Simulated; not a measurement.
# P2K4Be, PBE: a self-consistent calculation at fixed positions

Program: an electronic-structure code (development build), plane waves with its own PAW datasets. The cell is strained, with displaced atoms. It was generated, and needn't be a real material.

## Input

Lengths are in Å, energies in eV and positions fractional. Keys for the starting density, mixing and convergence are left out.

```yaml
crystal:
  lattice:
    - [5.70464, -0.004504, -0.024407]
    - [-2.856221, 4.946342, 0.035216]
    - [-0.03399, -3.25622, 8.473859]
  atoms:
    - { symbol: P, position: [0.091114, 0.152494, 0.213788] }
    - { symbol: P, position: [0.898625, 0.872002, 0.783202] }
    - { symbol: K, position: [0.344914, 0.750511, 0.13759] }
    - { symbol: K, position: [0.621286, 0.227613, 0.876255] }
    - { symbol: K, position: [0.212676, 0.392396, 0.636122] }
    - { symbol: K, position: [0.76531, 0.56303, 0.349891] }
    - { symbol: Be, position: [0.989486, 0.978352, 0.002916] }
kpoints:
  mp_grid: { grid: [4, 4, 2], shift: [0.5, 0.0, 0.0] }
magnetization:
  spin_polarized: false
scf:
  occupations: { method: fermi_dirac }
  lower_state_search: "off"
hamiltonian:
  pseudopotentials: { kind: paw }
  xc: pbe
basis:
  ecutwfc: 420
```

## Result

- Free energy: -7757.3080 eV per cell, -1108.1869 eV per atom (its zero depends on the PAW datasets)
- Energy extrapolated to zero smearing: -7757.3072 eV per cell
- Valence electrons: 48
- k-points at the start of the run: 16
- Spin: not polarised

Electrons near each atom are the smooth valence density's integral over a sphere (radii in Å: P 1.39, K 1.40, Be 1.31). The spheres may overlap, only waves up to 11 Å⁻¹ are summed, and the values aren't ionic charges.

| Atom | Electrons |
|---|---|
| P 1 | 4.57 |
| P 2 | 4.50 |
| K 3 | 7.84 |
| K 4 | 7.84 |
| K 5 | 7.82 |
| K 6 | 7.82 |
| Be 7 | 2.62 |

Long-wave Fourier components of the smooth valence density, as its integral over the cell times exp(-iG·r), in electrons:

| h k l | d, Å | Re | Im |
|---|---|---|---|
| 0 0 1 | 8.489 | 4.75 | -0.90 |
| 1 -1 0 | 4.865 | 2.35 | -0.07 |
| 1 0 0 | 4.845 | 0.86 | -0.51 |
| 0 1 -1 | 4.845 | 0.48 | -1.23 |
| 0 1 0 | 4.623 | -4.77 | -1.75 |
| 1 0 -1 | 4.608 | -3.77 | 0.17 |
| 1 -1 1 | 4.590 | -9.84 | 0.64 |
| 0 0 2 | 4.244 | -8.84 | -0.34 |
| 1 -1 -1 | 3.928 | -5.30 | -1.73 |
| 1 0 1 | 3.897 | -5.42 | 0.09 |
| 0 1 -2 | 3.887 | -4.25 | -1.17 |
| 0 1 1 | 3.564 | 17.3 | 2.45 |
| 1 0 -2 | 3.550 | 18.1 | 1.65 |
| 1 -1 2 | 3.526 | 14.0 | -0.76 |

This state isn't known to be the ground state.
